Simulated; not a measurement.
# Tb2Cu2Sb4, PBE: a self-consistent calculation at fixed positions

Program: an electronic-structure code (development build), plane waves with its own PAW datasets. The cell is a slab in vacuum. It was generated, and needn't be a real material.

## Input

Lengths are in Å, energies in eV and positions fractional. Keys for the starting density, mixing and convergence are left out.

```yaml
crystal:
  lattice:
    - [9.996219, 0.0, 0.0]
    - [0.008406, -4.521365, 0.0]
    - [0.0, 0.0, 16.268678]
  atoms:
    - { symbol: Tb, position: [0.728558, 0.255204, 0.061655] }
    - { symbol: Tb, position: [0.239045, 0.753207, 0.201532] }
    - { symbol: Cu, position: [0.98493, 0.195763, 0.203915] }
    - { symbol: Cu, position: [0.00036, 0.756887, 0.076014] }
    - { symbol: Sb, position: [0.47823, 0.263693, 0.197486] }
    - { symbol: Sb, position: [0.503966, 0.73943, 0.073527] }
    - { symbol: Sb, position: [0.154104, 0.248104, 0.069823] }
    - { symbol: Sb, position: [0.832494, 0.712072, 0.196457] }
kpoints:
  mp_grid: { grid: [2, 4, 1], shift: [0.5, 0.5, 0.0] }
magnetization:
  spin_polarized: true
scf:
  occupations: { method: fermi_dirac }
hamiltonian:
  pseudopotentials: { kind: paw }
  xc: pbe
basis:
  ecutwfc: 420
```

## Result

- Free energy: -59075.2701 eV per cell, -7384.4088 eV per atom (its zero depends on the PAW datasets)
- Energy extrapolated to zero smearing: -59074.9794 eV per cell
- Valence electrons: 136
- k-points at the start of the run: 4
- Spin: collinear
- Total spin moment of the cell: about 11.7 μB

Electrons near each atom are the smooth valence density's integral over a sphere (radii in Å: Tb 1.40, Cu 1.40, Sb 1.40). The spheres may overlap, only waves up to 11 Å⁻¹ are summed, and the values aren't ionic charges. The spin moments are the program's own, from other spheres that don't overlap.

| Atom | Electrons | Spin moment, μB |
|---|---|---|
| Tb 1 | 16.69 | 5.67 |
| Tb 2 | 16.69 | 5.69 |
| Cu 3 | 18.28 | 0.00 |
| Cu 4 | 18.36 | 0.01 |
| Sb 5 | 13.03 | 0.01 |
| Sb 6 | 13.06 | 0.01 |
| Sb 7 | 13.05 | 0.00 |
| Sb 8 | 13.08 | 0.00 |

Long-wave Fourier components of the smooth valence density, as the integral over the cell of the density times exp(-iG·r), in electrons:

| h k l | d, Å | Re | Im |
|---|---|---|---|
| 0 0 1 | 16.269 | 80.9 | -91.9 |
| 1 0 0 | 9.996 | 22.6 | 0.62 |
| 1 0 1 | 8.517 | 8.84 | -12.4 |
| 1 0 -1 | 8.517 | 15.5 | 21.1 |
| 0 0 2 | 8.134 | -11.1 | -85.8 |
| 1 0 2 | 6.309 | -4.18 | -5.42 |
| 1 0 -2 | 6.309 | -5.87 | 23.9 |
| 0 0 3 | 5.423 | -32.9 | -21.9 |
| 2 0 0 | 4.998 | 17.4 | -1.25 |
| 2 0 1 | 4.778 | 17.7 | -22.3 |
| 2 0 -1 | 4.778 | 3.15 | 2.94 |
| 1 0 3 | 4.767 | 0.20 | 5.24 |
| 1 0 -3 | 4.767 | -15.9 | 8.41 |
| 0 1 0 | 4.521 | 1.74 | 0.66 |

This state isn't known to be the ground state. An open f shell has many self-consistent states, and a run often ends in a higher one.
